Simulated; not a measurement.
# LuH2, r2SCAN: a self-consistent calculation at fixed positions

Program: an electronic-structure code (development build), plane waves with its own PAW datasets. The cell is a known structure type with other elements put in, at an estimated volume. It was generated, and needn't be a real material.

## Input

Lengths are in Å, energies in eV and positions fractional. Keys for the starting density, mixing and convergence are left out.

```yaml
crystal:
  lattice:
    - [0.0, 2.543384, 2.543384]
    - [2.543384, 0.0, 2.543384]
    - [2.543384, 2.543384, 0.0]
  atoms:
    - { symbol: Lu, position: [0.0, 0.0, 0.0] }
    - { symbol: H, position: [0.25, 0.25, 0.25] }
    - { symbol: H, position: [0.75, 0.75, 0.75] }
kpoints:
  mp_grid: { grid: [6, 6, 6], shift: [0.0, 0.0, 0.0] }
magnetization:
  spin_polarized: false
scf:
  occupations: { method: fermi_dirac, width: 0.1033 }
  lower_state_search: "off"
hamiltonian:
  pseudopotentials: { kind: paw }
  xc: r2scan
basis:
  ecutwfc: 500
```

## Result

- Free energy: -14777.8696 eV per cell, -4925.9565 eV per atom (its zero depends on the PAW datasets)
- Energy extrapolated to zero smearing: -14777.8614 eV per cell
- Valence electrons: 27
- k-points at the start of the run: 16
- Spin: not polarised

Electrons near each atom are the smooth valence density's integral over a sphere (radii in Å: Lu 1.40, H 0.66). The spheres may overlap, only waves up to 11 Å⁻¹ are summed, and the values aren't ionic charges.

| Atom | Electrons |
|---|---|
| Lu 1 | 22.88 |
| H 2 | 0.71 |
| H 3 | 0.71 |

Long-wave Fourier components of the smooth valence density, as its integral over the cell times exp(-iG·r), in electrons:

| h k l | d, Å | Re | Im |
|---|---|---|---|
| 0 0 1 | 2.937 | 16.9 | 0.00 |
| 0 1 0 | 2.937 | 16.9 | 0.00 |
| 1 0 0 | 2.937 | 16.9 | 0.00 |
| 1 1 1 | 2.937 | 16.9 | 0.00 |
| 0 1 1 | 2.543 | 14.2 | 0.00 |
| 1 0 1 | 2.543 | 14.2 | 0.00 |
| 1 1 0 | 2.543 | 14.2 | 0.00 |
| 0 1 -1 | 1.798 | 12.0 | 0.00 |
| 1 0 -1 | 1.798 | 12.0 | 0.00 |
| 1 1 2 | 1.798 | 12.0 | 0.00 |
| 1 2 1 | 1.798 | 12.0 | 0.00 |
| 1 -1 0 | 1.798 | 12.0 | 0.00 |
| 2 1 1 | 1.798 | 12.0 | 0.00 |
| 0 1 2 | 1.534 | 8.90 | 0.00 |

This state isn't known to be the ground state.
